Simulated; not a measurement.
# CdN2Sr2, PBE: a self-consistent calculation at fixed positions

Program: an electronic-structure code (development build), plane waves with its own PAW datasets. The cell is a known structure type with other elements put in, then strained and with its atoms displaced. It was generated, and needn't be a real material.

## Input

Lengths are in Å, energies in eV and positions fractional. Keys for the starting density, mixing and convergence are left out.

```yaml
crystal:
  lattice:
    - [4.355196, 4.362484, -0.022756]
    - [4.328686, -4.335974, -0.01032]
    - [0.015977, 0.006007, -4.18769]
  atoms:
    - { symbol: Cd, position: [0.961171, 0.969998, 0.008276] }
    - { symbol: "N", position: [0.245733, 0.758533, 0.011289] }
    - { symbol: "N", position: [0.733211, 0.226768, 0.022771] }
    - { symbol: Sr, position: [0.276622, 0.175907, 0.503362] }
    - { symbol: Sr, position: [0.752437, 0.742592, 0.466645] }
kpoints:
  mp_grid: { grid: [3, 3, 4], shift: [0.0, 0.0, 0.5] }
magnetization:
  spin_polarized: false
scf:
  occupations: { method: fermi_dirac }
  lower_state_search: "off"
hamiltonian:
  pseudopotentials: { kind: paw }
  xc: pbe
basis:
  ecutwfc: 420
```

## Result

- Free energy: -16105.6598 eV per cell, -3221.1320 eV per atom (its zero depends on the PAW datasets)
- Energy extrapolated to zero smearing: -16105.6396 eV per cell
- Valence electrons: 50
- k-points at the start of the run: 18
- Spin: not polarised

Electrons near each atom are the smooth valence density's integral over a sphere (radii in Å: Cd 1.40, N 1.02, Sr 1.40). The spheres may overlap, only waves up to 11 Å⁻¹ are summed, and the values aren't ionic charges.

| Atom | Electrons |
|---|---|
| Cd 1 | 19.09 |
| N 2 | 4.37 |
| N 3 | 4.40 |
| Sr 4 | 7.92 |
| Sr 5 | 7.99 |

Long-wave Fourier components of the smooth valence density, as its integral over the cell times exp(-iG·r), in electrons:

| h k l | d, Å | Re | Im |
|---|---|---|---|
| 1 0 0 | 6.164 | 15.9 | 4.42 |
| 0 1 0 | 6.127 | 21.8 | 4.25 |
| 1 -1 0 | 4.349 | 18.9 | -3.51 |
| 1 1 0 | 4.342 | 10.9 | 5.75 |
| 0 0 1 | 4.188 | 12.2 | -2.92 |
| 1 0 1 | 3.476 | 16.3 | 2.80 |
| 0 1 1 | 3.463 | 14.0 | 1.62 |
| 1 0 -1 | 3.452 | 12.9 | 4.26 |
| 0 1 -1 | 3.452 | 11.8 | 3.14 |
| 2 0 0 | 3.082 | -4.11 | 7.24 |
| 0 2 0 | 3.063 | -1.64 | 0.19 |
| 1 1 1 | 3.026 | 28.1 | 7.44 |
| 1 -1 1 | 3.021 | -1.56 | 2.76 |
| 1 -1 -1 | 3.012 | -1.62 | 4.50 |

This state isn't known to be the ground state.
